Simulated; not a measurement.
# Au2Rb2Pd6, PBEsol: a self-consistent calculation at fixed positions

Program: an electronic-structure code (development build), plane waves with its own PAW datasets. The cell is a known structure type with other elements put in, at an estimated volume. It was generated, and needn't be a real material.

## Input

Lengths are in Å, energies in eV and positions fractional. Keys for the starting density, mixing and convergence are left out.

```yaml
crystal:
  lattice:
    - [2.73741, 3.219928, 4.791661]
    - [2.73741, -3.219928, 4.791661]
    - [7.08368, 0.0, 0.0]
  atoms:
    - { symbol: Au, position: [0.0, 0.0, 0.0] }
    - { symbol: Au, position: [0.5, 0.5, 0.5] }
    - { symbol: Rb, position: [0.7328, 0.7328, 0.7643] }
    - { symbol: Rb, position: [0.2672, 0.2672, 0.2357] }
    - { symbol: Pd, position: [0.27012, 0.80132, 0.18228] }
    - { symbol: Pd, position: [0.19868, 0.72988, 0.81772] }
    - { symbol: Pd, position: [0.72988, 0.19868, 0.81772] }
    - { symbol: Pd, position: [0.80132, 0.27012, 0.18228] }
    - { symbol: Pd, position: [0.71716, 0.71716, 0.35074] }
    - { symbol: Pd, position: [0.28284, 0.28284, 0.64926] }
kpoints:
  mp_grid: { grid: [4, 4, 3], shift: [0.0, 0.0, 0.5] }
magnetization:
  spin_polarized: false
scf:
  occupations: { method: fermi_dirac, width: 0.1271 }
  lower_state_search: "off"
hamiltonian:
  pseudopotentials: { kind: paw }
  xc: pbesol
basis:
  ecutwfc: 420
```

## Result

- Free energy: -73872.3278 eV per cell, -7387.2328 eV per atom (its zero depends on the PAW datasets)
- Energy extrapolated to zero smearing: -73872.0733 eV per cell
- Valence electrons: 164
- k-points at the start of the run: 17
- Spin: not polarised

Electrons near each atom are the smooth valence density's integral over a sphere (radii in Å: Au 1.40, Rb 1.40, Pd 1.40). The spheres may overlap, only waves up to 11 Å⁻¹ are summed, and the values aren't ionic charges.

| Atom | Electrons |
|---|---|
| Au 1 | 19.34 |
| Au 2 | 18.88 |
| Rb 3 | 7.52 |
| Rb 4 | 7.52 |
| Pd 5 | 17.56 |
| Pd 6 | 17.56 |
| Pd 7 | 17.56 |
| Pd 8 | 17.56 |
| Pd 9 | 17.66 |
| Pd 10 | 17.66 |

Long-wave Fourier components of the smooth valence density, as its integral over the cell times exp(-iG·r), in electrons:

| h k l | d, Å | Re | Im |
|---|---|---|---|
| 0 0 1 | 6.151 | 8.81 | 0.00 |
| 0 1 0 | 5.345 | -1.92 | 0.00 |
| 1 0 0 | 5.345 | -1.92 | 0.00 |
| 1 1 1 | 5.247 | 6.98 | 0.00 |
| 1 1 0 | 4.792 | 45.1 | 0.00 |
| 0 1 1 | 4.735 | 46.6 | 0.00 |
| 1 0 1 | 4.735 | 46.6 | 0.00 |
| 0 1 -1 | 3.575 | 22.1 | 0.00 |
| 1 0 -1 | 3.575 | 22.1 | 0.00 |
| 1 1 2 | 3.493 | 5.45 | 0.00 |
| 1 -1 0 | 3.220 | 10.0 | 0.00 |
| 1 2 1 | 3.194 | 7.60 | 0.00 |
| 2 1 1 | 3.194 | 7.60 | 0.00 |
| 1 1 -1 | 3.106 | 54.7 | 0.00 |

This state isn't known to be the ground state.
